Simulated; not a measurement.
# Mg7F16, PBEsol: a self-consistent calculation at fixed positions

Program: an electronic-structure code (development build), plane waves with its own PAW datasets. The cell is a crystal's, with a point defect. It was generated, and needn't be a real material.

## Input

Lengths are in Å, energies in eV and positions fractional. Keys for the starting density, mixing and convergence are left out.

```yaml
crystal:
  lattice:
    - [4.63996797, 4.63996797, 0.0]
    - [-4.63996797, 4.63996797, 0.0]
    - [0.0, 0.0, 6.12475772]
  atoms:
    - { symbol: Mg, position: [0.0, 0.0, 0.5] }
    - { symbol: Mg, position: [0.5, 0.5, 0.0] }
    - { symbol: Mg, position: [0.5, 0.5, 0.5] }
    - { symbol: Mg, position: [0.5, 0.0, 0.25] }
    - { symbol: Mg, position: [0.5, 0.0, 0.75] }
    - { symbol: Mg, position: [0.0, 0.5, 0.25] }
    - { symbol: Mg, position: [0.0, 0.5, 0.75] }
    - { symbol: F, position: [0.304, 0.0, 0.0], spin: 0.1667 }
    - { symbol: F, position: [0.304, 0.0, 0.5] }
    - { symbol: F, position: [0.804, 0.5, 0.0] }
    - { symbol: F, position: [0.804, 0.5, 0.5] }
    - { symbol: F, position: [0.696, 0.0, 0.0], spin: 0.1667 }
    - { symbol: F, position: [0.696, 0.0, 0.5] }
    - { symbol: F, position: [0.196, 0.5, 0.0] }
    - { symbol: F, position: [0.196, 0.5, 0.5] }
    - { symbol: F, position: [0.5, 0.696, 0.25] }
    - { symbol: F, position: [0.5, 0.696, 0.75] }
    - { symbol: F, position: [0.0, 0.196, 0.25], spin: 0.1667 }
    - { symbol: F, position: [0.0, 0.196, 0.75], spin: 0.1667 }
    - { symbol: F, position: [0.5, 0.304, 0.25] }
    - { symbol: F, position: [0.5, 0.304, 0.75] }
    - { symbol: F, position: [0.0, 0.804, 0.25], spin: 0.1667 }
    - { symbol: F, position: [0.0, 0.804, 0.75], spin: 0.1667 }
kpoints:
  mp_grid: { grid: [3, 3, 3], shift: [0.0, 0.0, 0.5] }
magnetization:
  spin_polarized: true
scf:
  occupations: { method: fermi_dirac }
hamiltonian:
  pseudopotentials: { kind: paw }
  xc: pbesol
basis:
  ecutwfc: 420
total_charge: -1
```

## Result

- Free energy: -26216.7419 eV per cell, -1139.8583 eV per atom (its zero depends on the PAW datasets)
- Energy extrapolated to zero smearing: -26216.6104 eV per cell
- Valence electrons: 183
- k-points at the start of the run: 8
- Spin: collinear
- Total spin moment of the cell: about 0.8 μB

Electrons near each atom are the smooth valence density's integral over a sphere (radii in Å: Mg 1.40, F 0.96). The spheres may overlap, only waves up to 11 Å⁻¹ are summed, and the values aren't ionic charges. The spin moments are the program's own, from other spheres that don't overlap.

| Atom | Electrons | Spin moment, μB |
|---|---|---|
| Mg 1 | 9.85 | 0.00 |
| Mg 2 | 9.87 | 0.00 |
| Mg 3 | 9.87 | 0.00 |
| Mg 4 | 9.88 | 0.00 |
| Mg 5 | 9.88 | 0.00 |
| Mg 6 | 9.88 | 0.00 |
| Mg 7 | 9.88 | 0.00 |
| F 8 | 6.65 | 0.15 |
| F 9 | 6.77 | 0.00 |
| F 10 | 6.77 | 0.00 |
| F 11 | 6.77 | 0.01 |
| F 12 | 6.65 | 0.15 |
| F 13 | 6.77 | 0.00 |
| F 14 | 6.77 | 0.00 |
| F 15 | 6.77 | 0.01 |
| F 16 | 6.77 | 0.00 |
| F 17 | 6.77 | 0.00 |
| F 18 | 6.67 | 0.11 |
| F 19 | 6.67 | 0.11 |
| F 20 | 6.77 | 0.00 |
| F 21 | 6.77 | 0.00 |
| F 22 | 6.67 | 0.11 |
| F 23 | 6.67 | 0.11 |

Long-wave Fourier components of the smooth valence density, as its integral over the cell times exp(-iG·r), in electrons:

| h k l | d, Å | Re | Im |
|---|---|---|---|
| 0 1 0 | 6.562 | -8.75 | 0.00 |
| 1 0 0 | 6.562 | -8.68 | 0.00 |
| 0 0 1 | 6.125 | -8.66 | 0.00 |
| 1 1 0 | 4.640 | -8.17 | 0.00 |
| 1 -1 0 | 4.640 | -8.17 | 0.00 |
| 0 1 1 | 4.477 | -8.08 | 0.00 |
| 0 1 -1 | 4.477 | -8.08 | 0.00 |
| 1 0 1 | 4.477 | -8.09 | 0.00 |
| 1 0 -1 | 4.477 | -8.09 | 0.00 |
| 1 1 1 | 3.699 | -7.63 | 0.00 |
| 1 1 -1 | 3.699 | -7.63 | 0.00 |
| 1 -1 1 | 3.699 | -7.63 | 0.00 |
| 1 -1 -1 | 3.699 | -7.63 | 0.00 |
| 0 2 0 | 3.281 | 61.3 | 0.00 |

This state isn't known to be the ground state.
